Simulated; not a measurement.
# LuGe2Co2, r2SCAN: a self-consistent calculation at fixed positions

Program: an electronic-structure code (development build), plane waves with its own PAW datasets. The cell is a known structure type with other elements put in, at an estimated volume. It was generated, and needn't be a real material.

## Input

Lengths are in Å, energies in eV and positions fractional. Keys for the starting density, mixing and convergence are left out.

```yaml
crystal:
  lattice:
    - [0.0, 4.078519, 0.0]
    - [4.078519, 0.0, 0.0]
    - [2.03926, 2.03926, -4.64335]
  atoms:
    - { symbol: Lu, position: [0.0, 0.0, 0.0] }
    - { symbol: Ge, position: [0.378, 0.378, 0.244] }
    - { symbol: Ge, position: [0.622, 0.622, 0.756] }
    - { symbol: Co, position: [0.75, 0.25, 0.5] }
    - { symbol: Co, position: [0.25, 0.75, 0.5] }
kpoints:
  mp_grid: { grid: [5, 5, 4], shift: [0.0, 0.0, 0.5] }
magnetization:
  spin_polarized: false
scf:
  occupations: { method: fermi_dirac }
  lower_state_search: "off"
hamiltonian:
  pseudopotentials: { kind: paw }
  xc: r2scan
basis:
  ecutwfc: 500
```

## Result

- Free energy: -33614.6936 eV per cell, -6722.9387 eV per atom (its zero depends on the PAW datasets)
- Energy extrapolated to zero smearing: -33614.6335 eV per cell
- Valence electrons: 87
- k-points at the start of the run: 30
- Spin: not polarised

Electrons near each atom are the smooth valence density's integral over a sphere (radii in Å: Lu 1.40, Ge 1.40, Co 1.39). The spheres may overlap, only waves up to 11 Å⁻¹ are summed, and the values aren't ionic charges.

| Atom | Electrons |
|---|---|
| Lu 1 | 22.90 |
| Ge 2 | 13.47 |
| Ge 3 | 13.47 |
| Co 4 | 16.84 |
| Co 5 | 16.84 |

Long-wave Fourier components of the smooth valence density, as its integral over the cell times exp(-iG·r), in electrons:

| h k l | d, Å | Re | Im |
|---|---|---|---|
| 0 0 1 | 4.643 | -8.08 | 0.00 |
| 0 1 0 | 3.734 | 3.57 | 0.00 |
| 0 1 1 | 3.734 | 3.57 | 0.00 |
| 1 0 0 | 3.734 | 3.57 | 0.00 |
| 1 0 1 | 3.734 | 3.57 | 0.00 |
| 1 1 1 | 2.884 | 10.9 | 0.00 |
| 1 -1 0 | 2.884 | 10.9 | 0.00 |
| 0 1 2 | 2.466 | 26.4 | 0.00 |
| 1 0 2 | 2.466 | 26.4 | 0.00 |
| 0 1 -1 | 2.466 | 26.4 | 0.00 |
| 1 0 -1 | 2.466 | 26.4 | 0.00 |
| 1 1 2 | 2.450 | 38.0 | 0.00 |
| 1 1 0 | 2.450 | 38.0 | 0.00 |
| 1 -1 1 | 2.450 | 38.0 | 0.00 |

This state isn't known to be the ground state.
